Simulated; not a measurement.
# Ta8Se16Pb8, a composed functional: a self-consistent calculation at fixed positions

Program: an electronic-structure code (development build), plane waves with its own PAW datasets. The cell is strained, with displaced atoms. It was generated, and needn't be a real material.

## Input

Lengths are in Å, energies in eV and positions fractional. Keys for the starting density, mixing and convergence are left out.

```yaml
crystal:
  lattice:
    - [5.460228, 3.013509, -9.256912]
    - [-3.287499, 5.856849, 0.140399]
    - [5.16523, 3.283835, 9.180244]
  atoms:
    - { symbol: Ta, position: [0.080092, 0.982856, 0.580156] }
    - { symbol: Ta, position: [0.084866, 0.462661, 0.590256] }
    - { symbol: Ta, position: [0.336448, 0.229802, 0.835738] }
    - { symbol: Ta, position: [0.330408, 0.749454, 0.820862] }
    - { symbol: Ta, position: [0.583238, 0.003969, 0.092527] }
    - { symbol: Ta, position: [0.588965, 0.496717, 0.07594] }
    - { symbol: Ta, position: [0.840152, 0.263051, 0.328976] }
    - { symbol: Ta, position: [0.832676, 0.742225, 0.346225] }
    - { symbol: Se, position: [0.095839, 0.247101, 0.398227] }
    - { symbol: Se, position: [0.098514, 0.720748, 0.405775] }
    - { symbol: Se, position: [0.361775, 0.999965, 0.646078] }
    - { symbol: Se, position: [0.34716, 0.523177, 0.668521] }
    - { symbol: Se, position: [0.606189, 0.246246, 0.904302] }
    - { symbol: Se, position: [0.599829, 0.757867, 0.902428] }
    - { symbol: Se, position: [0.869049, 0.000465, 0.172252] }
    - { symbol: Se, position: [0.837768, 0.482552, 0.130306] }
    - { symbol: Se, position: [0.152056, 0.985732, 0.840598] }
    - { symbol: Se, position: [0.146125, 0.520517, 0.833603] }
    - { symbol: Se, position: [0.41093, 0.225694, 0.106239] }
    - { symbol: Se, position: [0.414855, 0.745889, 0.120457] }
    - { symbol: Se, position: [0.659918, 0.982106, 0.341428] }
    - { symbol: Se, position: [0.657876, 0.493368, 0.353212] }
    - { symbol: Se, position: [0.892379, 0.261773, 0.582142] }
    - { symbol: Se, position: [0.885011, 0.726438, 0.589648] }
    - { symbol: Pb, position: [0.985844, 0.999989, 0.981519] }
    - { symbol: Pb, position: [0.003294, 0.469664, 0.001688] }
    - { symbol: Pb, position: [0.266266, 0.232658, 0.264782] }
    - { symbol: Pb, position: [0.223522, 0.771084, 0.243152] }
    - { symbol: Pb, position: [0.514904, 0.008065, 0.502913] }
    - { symbol: Pb, position: [0.498888, 0.516725, 0.48762] }
    - { symbol: Pb, position: [0.730515, 0.248626, 0.741309] }
    - { symbol: Pb, position: [0.758264, 0.723356, 0.733296] }
kpoints:
  mp_grid: { grid: [2, 3, 2], shift: [0.5, 0.5, 0.5] }
magnetization:
  spin_polarized: false
scf:
  occupations: { method: fermi_dirac }
  lower_state_search: "off"
hamiltonian:
  pseudopotentials: { kind: paw }
  xc: { exchange: r2scan, correlation: pbe }
basis:
  ecutwfc: 500
```

## Result

- Free energy: -262549.4927 eV per cell, -8204.6716 eV per atom (its zero depends on the PAW datasets)
- Energy extrapolated to zero smearing: -262549.3113 eV per cell
- Valence electrons: 472
- k-points at the start of the run: 6
- Spin: not polarised

Electrons near each atom are the smooth valence density's integral over a sphere (radii in Å: Ta 1.40, Se 1.40, Pb 1.40). The spheres may overlap, only waves up to 11 Å⁻¹ are summed, and the values aren't ionic charges.

| Atom | Electrons |
|---|---|
| Ta 1 | 10.88 |
| Ta 2 | 11.11 |
| Ta 3 | 10.90 |
| Ta 4 | 11.14 |
| Ta 5 | 11.07 |
| Ta 6 | 10.98 |
| Ta 7 | 11.08 |
| Ta 8 | 11.11 |
| Se 9 | 15.23 |
| Se 10 | 15.22 |
| Se 11 | 15.17 |
| Se 12 | 15.32 |
| Se 13 | 15.23 |
| Se 14 | 15.16 |
| Se 15 | 15.18 |
| Se 16 | 15.23 |
| Se 17 | 15.26 |
| Se 18 | 15.25 |
| Se 19 | 15.23 |
| Se 20 | 15.11 |
| Se 21 | 15.31 |
| Se 22 | 15.25 |
| Se 23 | 15.26 |
| Se 24 | 15.34 |
| Pb 25 | 11.94 |
| Pb 26 | 11.94 |
| Pb 27 | 11.97 |
| Pb 28 | 11.98 |
| Pb 29 | 12.00 |
| Pb 30 | 11.96 |
| Pb 31 | 12.00 |
| Pb 32 | 12.05 |

Long-wave Fourier components of the smooth valence density, as the integral over the cell of the density times exp(-iG·r), in electrons:

| h k l | d, Å | Re | Im |
|---|---|---|---|
| 1 0 0 | 10.321 | -0.17 | 8.21 |
| 0 0 1 | 10.194 | -7.68 | -1.16 |
| 1 0 -1 | 9.212 | -73.7 | -0.36 |
| 0 1 0 | 6.710 | -1.06 | 0.90 |
| 1 0 1 | 6.174 | 0.35 | -1.40 |
| 0 1 1 | 5.719 | -1.16 | -10.3 |
| 1 -1 0 | 5.635 | -10.8 | -5.94 |
| 1 1 0 | 5.617 | -2.63 | -7.64 |
| 1 -1 -1 | 5.535 | -3.68 | 1.52 |
| 2 0 -1 | 5.529 | 4.09 | 2.90 |
| 0 1 -1 | 5.498 | 9.32 | 1.55 |
| 1 0 -2 | 5.469 | 2.58 | 7.88 |
| 1 1 -1 | 5.319 | 9.39 | -0.22 |
| 2 0 0 | 5.161 | 1.51 | -2.64 |

This state isn't known to be the ground state.
